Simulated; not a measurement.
# Y2Rh6B2, PBE: a self-consistent calculation at fixed positions

Program: an electronic-structure code (development build), plane waves with its own PAW datasets. The cell is disordered. It was generated, and needn't be a real material.

## Input

Lengths are in Å, energies in eV and positions fractional. Keys for the starting density, mixing and convergence are left out.

```yaml
crystal:
  lattice:
    - [6.183679, -1.797145, 0.926685]
    - [-0.055508, 5.630878, 0.707115]
    - [0.628284, -1.175401, 4.346598]
  atoms:
    - { symbol: "Y", position: [0.077747, 0.39015, 0.97469] }
    - { symbol: "Y", position: [0.805253, 0.052652, 0.502295] }
    - { symbol: Rh, position: [0.397044, 0.566501, 0.426532] }
    - { symbol: Rh, position: [0.364094, 0.082556, 0.7698] }
    - { symbol: Rh, position: [0.099797, 0.792165, 0.527819] }
    - { symbol: Rh, position: [0.729393, 0.512444, 0.536149] }
    - { symbol: Rh, position: [0.799112, 0.691445, 0.03317] }
    - { symbol: Rh, position: [0.468905, 0.742436, 0.922481] }
    - { symbol: B, position: [0.517846, 0.112841, 0.274963] }
    - { symbol: B, position: [0.628419, 0.302577, 0.941943] }
kpoints:
  mp_grid: { grid: [3, 4, 4], shift: [0.5, 0.5, 0.5] }
magnetization:
  spin_polarized: false
scf:
  occupations: { method: fermi_dirac }
  lower_state_search: "off"
hamiltonian:
  pseudopotentials: { kind: paw }
  xc: pbe
basis:
  ecutwfc: 420
```

## Result

- Free energy: -46424.1624 eV per cell, -4642.4162 eV per atom (its zero depends on the PAW datasets)
- Energy extrapolated to zero smearing: -46424.0077 eV per cell
- Valence electrons: 130
- k-points at the start of the run: 24
- Spin: not polarised

Electrons near each atom are the smooth valence density's integral over a sphere (radii in Å: Y 1.40, Rh 1.40, B 1.15). The spheres may overlap, only waves up to 11 Å⁻¹ are summed, and the values aren't ionic charges.

| Atom | Electrons |
|---|---|
| Y 1 | 9.11 |
| Y 2 | 9.28 |
| Rh 3 | 16.53 |
| Rh 4 | 16.57 |
| Rh 5 | 16.45 |
| Rh 6 | 16.80 |
| Rh 7 | 16.72 |
| Rh 8 | 16.70 |
| B 9 | 2.67 |
| B 10 | 2.98 |

Long-wave Fourier components of the smooth valence density, as its integral over the cell times exp(-iG·r), in electrons:

| h k l | d, Å | Re | Im |
|---|---|---|---|
| 1 0 0 | 5.950 | -15.1 | 3.31 |
| 0 1 0 | 5.464 | -14.9 | 30.4 |
| 1 -1 0 | 4.597 | 5.00 | -11.3 |
| 0 0 1 | 4.271 | -10.2 | 16.2 |
| 1 0 1 | 4.146 | 3.48 | -4.82 |
| 1 -1 1 | 3.711 | 13.7 | 5.95 |
| 1 1 0 | 3.623 | -0.70 | -12.5 |
| 0 1 -1 | 3.456 | 0.90 | -10.5 |
| 0 1 1 | 3.280 | 6.31 | 12.2 |
| 1 0 -1 | 3.043 | -11.6 | 8.22 |
| 1 1 1 | 3.006 | -23.2 | -22.5 |
| 2 0 0 | 2.975 | -4.38 | 15.5 |
| 2 -1 0 | 2.916 | 6.53 | -0.94 |
| 2 0 1 | 2.911 | 7.27 | 6.58 |

This state isn't known to be the ground state.
